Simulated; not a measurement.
# NdBaFe2O5, r2SCAN +U: a self-consistent calculation at fixed positions

Program: an electronic-structure code (development build), plane waves with its own PAW datasets. The cell matches entry 4113939 of the Crystallography Open Database, at 0.991 times its volume per atom.

## Input

Lengths are in Å, energies in eV and positions fractional. Keys for the starting density, mixing and convergence are left out.

```yaml
crystal:
  lattice:
    - [3.962394, 0.0, 0.0]
    - [0.0, 3.957588, 0.0]
    - [0.0, 0.0, 7.645138]
  atoms:
    - { symbol: Nd, position: [0.0, 0.0, 0.5], spin: 3.9 }
    - { symbol: Ba, position: [0.0, 0.0, 0.0] }
    - { symbol: Fe, position: [0.5, 0.5, 0.2578], spin: 5.2 }
    - { symbol: Fe, position: [0.5, 0.5, 0.7422], spin: 5.2 }
    - { symbol: O, position: [0.5, 0.5, 0.0] }
    - { symbol: O, position: [0.5, 0.0, 0.3048] }
    - { symbol: O, position: [0.5, 0.0, 0.6952] }
    - { symbol: O, position: [0.0, 0.5, 0.3047] }
    - { symbol: O, position: [0.0, 0.5, 0.6953] }
kpoints:
  mp_grid: { grid: [5, 5, 3], shift: [0.0, 0.5, 0.5] }
magnetization:
  spin_polarized: true
scf:
  occupations: { method: fermi_dirac }
hamiltonian:
  pseudopotentials: { kind: paw }
  xc: r2scan
  hubbard:
    projectors: all-electron-ortho-atomic
    sites:
      - { species: Fe, l: d, u_eff: 2.09 }
      - { species: Nd, l: f, u_eff: 6.41 }
    double_counting: amf
basis:
  ecutwfc: 500
```

## Result

- Free energy: -25140.1627 eV per cell, -2793.3514 eV per atom (its zero depends on the PAW datasets)
- Energy extrapolated to zero smearing: -25140.1258 eV per cell
- Valence electrons: 86
- k-points at the start of the run: 38 (the crystal's symmetry wasn't imposed)
- Spin: collinear
- Total spin moment of the cell: about 2.0 μB

Electrons near each atom are the smooth valence density's integral over a sphere (radii in Å: Nd 1.40, Ba 1.40, Fe 1.40, O 0.95). The spheres may overlap, only waves up to 11 Å⁻¹ are summed, and the values aren't ionic charges. The spin moments are the program's own, from other spheres that don't overlap.

| Atom | Electrons | Spin moment, μB |
|---|---|---|
| Nd 1 | 11.46 | 0.96 |
| Ba 2 | 7.36 | 0.00 |
| Fe 3 | 15.89 | 0.37 |
| Fe 4 | 15.89 | 0.37 |
| O 5 | 5.72 | 0.01 |
| O 6 | 5.72 | 0.06 |
| O 7 | 5.72 | 0.06 |
| O 8 | 5.72 | 0.05 |
| O 9 | 5.72 | 0.05 |

Long-wave Fourier components of the smooth valence density, as the integral over the cell of the density times exp(-iG·r), in electrons:

| h k l | d, Å | Re | Im |
|---|---|---|---|
| 0 0 1 | 7.645 | -7.32 | 0.00 |
| 1 0 0 | 3.962 | -16.9 | 0.00 |
| 0 1 0 | 3.958 | -16.9 | 0.00 |
| 0 0 2 | 3.823 | -22.5 | 0.00 |
| 1 0 1 | 3.518 | -7.24 | 0.00 |
| 1 0 -1 | 3.518 | -7.23 | 0.00 |
| 0 1 1 | 3.515 | -7.24 | 0.01 |
| 0 1 -1 | 3.515 | -7.24 | 0.01 |
| 1 1 0 | 2.800 | 17.6 | 0.00 |
| 1 -1 0 | 2.800 | 17.6 | 0.00 |
| 1 0 2 | 2.751 | 25.8 | 0.00 |
| 1 0 -2 | 2.751 | 25.8 | 0.00 |
| 0 1 2 | 2.749 | 25.8 | 0.00 |
| 0 1 -2 | 2.749 | 25.8 | -0.01 |

This state isn't known to be the ground state. An open f shell has many self-consistent states, and a run often ends in a higher one.
